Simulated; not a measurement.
# Sb2Ag2Na4, PBE: a self-consistent calculation at fixed positions

Program: an electronic-structure code (development build), plane waves with its own PAW datasets. The cell is a known structure type with other elements put in, at an estimated volume. It was generated, and needn't be a real material.

## Input

Lengths are in Å, energies in eV and positions fractional. Keys for the starting density, mixing and convergence are left out.

```yaml
crystal:
  lattice:
    - [4.698296, 3.828916, 0.0]
    - [4.698296, -3.828916, 0.0]
    - [0.0, 0.0, -5.915023]
  atoms:
    - { symbol: Sb, position: [0.2076, 0.7924, 0.75] }
    - { symbol: Sb, position: [0.7924, 0.2076, 0.25] }
    - { symbol: Ag, position: [0.5, 0.5, 0.0] }
    - { symbol: Ag, position: [0.5, 0.5, 0.5] }
    - { symbol: Na, position: [0.6614, 0.9836, 0.75] }
    - { symbol: Na, position: [0.3386, 0.0164, 0.25] }
    - { symbol: Na, position: [0.9836, 0.6614, 0.25] }
    - { symbol: Na, position: [0.0164, 0.3386, 0.75] }
kpoints:
  mp_grid: { grid: [3, 3, 3], shift: [0.0, 0.0, 0.5] }
magnetization:
  spin_polarized: false
scf:
  occupations: { method: fermi_dirac }
  lower_state_search: "off"
hamiltonian:
  pseudopotentials: { kind: paw }
  xc: pbe
basis:
  ecutwfc: 420
```

## Result

- Free energy: -34098.7347 eV per cell, -4262.3418 eV per atom (its zero depends on the PAW datasets)
- Energy extrapolated to zero smearing: -34098.7341 eV per cell
- Valence electrons: 104
- k-points at the start of the run: 8
- Spin: not polarised

Electrons near each atom are the smooth valence density's integral over a sphere (radii in Å: Sb 1.40, Ag 1.40, Na 1.40). The spheres may overlap, only waves up to 11 Å⁻¹ are summed, and the values aren't ionic charges.

| Atom | Electrons |
|---|---|
| Sb 1 | 13.19 |
| Sb 2 | 13.19 |
| Ag 3 | 18.09 |
| Ag 4 | 18.09 |
| Na 5 | 8.24 |
| Na 6 | 8.24 |
| Na 7 | 8.24 |
| Na 8 | 8.24 |

Long-wave Fourier components of the smooth valence density, as its integral over the cell times exp(-iG·r), in electrons:

| h k l | d, Å | Re | Im |
|---|---|---|---|
| 0 1 0 | 5.936 | -19.6 | 0.00 |
| 1 0 0 | 5.936 | -19.6 | 0.00 |
| 1 1 0 | 4.698 | 36.8 | 0.00 |
| 0 1 1 | 4.190 | -10.6 | 0.00 |
| 0 1 -1 | 4.190 | 10.6 | 0.00 |
| 1 0 1 | 4.190 | 10.6 | 0.00 |
| 1 0 -1 | 4.190 | -10.6 | 0.00 |
| 1 -1 0 | 3.829 | -1.90 | 0.00 |
| 1 -1 1 | 3.214 | -14.9 | 0.00 |
| 1 -1 -1 | 3.214 | 14.9 | 0.00 |
| 0 2 0 | 2.968 | 17.1 | 0.00 |
| 2 0 0 | 2.968 | 17.1 | 0.00 |
| 0 0 2 | 2.958 | -19.0 | 0.00 |
| 1 2 0 | 2.899 | -33.7 | 0.00 |

This state isn't known to be the ground state.
